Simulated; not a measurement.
# Cl2Na2Os2, r2SCAN: a self-consistent calculation at fixed positions

Program: an electronic-structure code (development build), plane waves with its own PAW datasets. The cell is a known structure type with other elements put in, then strained and with its atoms displaced. It was generated, and needn't be a real material.

## Input

Lengths are in Å, energies in eV and positions fractional. Keys for the starting density, mixing and convergence are left out.

```yaml
crystal:
  lattice:
    - [1.781355, 3.084872, -4.4e-05]
    - [-1.781364, 3.084877, 0.00089]
    - [-0.003052, 0.001597, 11.654554]
  atoms:
    - { symbol: Cl, position: [0.991786, 0.977817, 0.993505] }
    - { symbol: Cl, position: [0.022063, 0.996293, 0.499288] }
    - { symbol: Na, position: [0.310862, 0.342623, 0.252348] }
    - { symbol: Na, position: [0.65566, 0.665715, 0.749326] }
    - { symbol: Os, position: [0.670161, 0.647775, 0.099815] }
    - { symbol: Os, position: [0.337716, 0.322179, 0.603992] }
kpoints:
  mp_grid: { grid: [6, 6, 2], shift: [0.0, 0.0, 0.5] }
magnetization:
  spin_polarized: false
scf:
  occupations: { method: fermi_dirac }
  lower_state_search: "off"
hamiltonian:
  pseudopotentials: { kind: paw }
  xc: r2scan
basis:
  ecutwfc: 500
```

## Result

- Free energy: -27933.9919 eV per cell, -4655.6653 eV per atom (its zero depends on the PAW datasets)
- Energy extrapolated to zero smearing: -27933.9774 eV per cell
- Valence electrons: 64
- k-points at the start of the run: 36
- Spin: not polarised

Electrons near each atom are the smooth valence density's integral over a sphere (radii in Å: Cl 1.28, Na 1.40, Os 1.40). The spheres may overlap, only waves up to 11 Å⁻¹ are summed, and the values aren't ionic charges.

| Atom | Electrons |
|---|---|
| Cl 1 | 6.38 |
| Cl 2 | 6.40 |
| Na 3 | 8.50 |
| Na 4 | 8.55 |
| Os 5 | 14.71 |
| Os 6 | 14.75 |

Long-wave Fourier components of the smooth valence density, as its integral over the cell times exp(-iG·r), in electrons:

| h k l | d, Å | Re | Im |
|---|---|---|---|
| 0 0 1 | 11.655 | 0.07 | 0.57 |
| 0 0 2 | 5.827 | 2.98 | -25.6 |
| 0 0 3 | 3.885 | 1.19 | 0.19 |
| 0 1 0 | 3.085 | -9.73 | -0.17 |
| 1 0 0 | 3.085 | -8.59 | -0.75 |
| 1 1 0 | 3.085 | -8.66 | -0.88 |
| 0 1 1 | 2.983 | -3.22 | 14.0 |
| 1 0 -1 | 2.983 | 2.56 | 14.7 |
| 1 1 1 | 2.982 | 2.70 | -11.5 |
| 1 0 1 | 2.982 | -1.93 | 11.8 |
| 0 1 -1 | 2.982 | 0.80 | 11.6 |
| 1 1 -1 | 2.982 | -0.99 | -12.0 |
| 0 0 4 | 2.914 | 5.21 | -9.00 |
| 0 1 2 | 2.727 | 9.36 | 8.78 |

This state isn't known to be the ground state.
